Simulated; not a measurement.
# Ru2, PBE: a self-consistent calculation at fixed positions

Program: an electronic-structure code (development build), plane waves with its own PAW datasets. The system is an isolated atom, molecule or cluster in a periodic box.

## Input

Lengths are in Å, energies in eV and positions fractional. Keys for the starting density, mixing and convergence are left out.

```yaml
crystal:
  lattice:
    - [8.617697, 0.0, 0.0]
    - [0.0, 7.866093, 0.0]
    - [0.0, 0.0, 11.926512]
  atoms:
    - { symbol: Ru, position: [0.075882, 0.076466, 0.033156] }
    - { symbol: Ru, position: [0.18661, 0.817488, 0.309082] }
kpoints:
  mp_grid: { grid: [1, 1, 1], shift: [0.0, 0.0, 0.0] }
magnetization:
  spin_polarized: false
scf:
  occupations: { method: fermi_dirac }
  lower_state_search: "off"
hamiltonian:
  pseudopotentials: { kind: paw }
  xc: pbe
basis:
  ecutwfc: 420
```

## Result

- Free energy: -11741.7214 eV per cell, -5870.8607 eV per atom (its zero depends on the PAW datasets)
- Energy extrapolated to zero smearing: -11741.1499 eV per cell
- Valence electrons: 32
- k-points at the start of the run: 1
- Spin: not polarised

Electrons near each atom are the smooth valence density's integral over a sphere (radii in Å: Ru 1.40). The spheres may overlap, only waves up to 11 Å⁻¹ are summed, and the values aren't ionic charges.

| Atom | Electrons |
|---|---|
| Ru 1 | 14.51 |
| Ru 2 | 14.51 |

Long-wave Fourier components of the smooth valence density, as its integral over the cell times exp(-iG·r), in electrons:

| h k l | d, Å | Re | Im |
|---|---|---|---|
| 0 0 1 | 11.927 | 9.52 | -17.6 |
| 1 0 0 | 8.618 | 19.0 | -20.6 |
| 0 1 0 | 7.866 | 19.1 | 6.62 |
| 1 0 1 | 6.985 | -3.28 | -9.60 |
| 1 0 -1 | 6.985 | 24.2 | 6.20 |
| 0 1 1 | 6.566 | 20.9 | -19.1 |
| 0 1 -1 | 6.566 | -0.47 | -2.87 |
| 0 0 2 | 5.963 | 2.36 | 3.60 |
| 1 1 0 | 5.810 | 21.7 | -11.6 |
| 1 -1 0 | 5.810 | 4.43 | -10.1 |
| 1 1 1 | 5.223 | 0.10 | -24.5 |
| 1 1 -1 | 5.223 | 5.32 | 3.52 |
| 1 -1 1 | 5.223 | 7.10 | 9.11 |
| 1 -1 -1 | 5.223 | 25.4 | -2.10 |

This state isn't known to be the ground state.
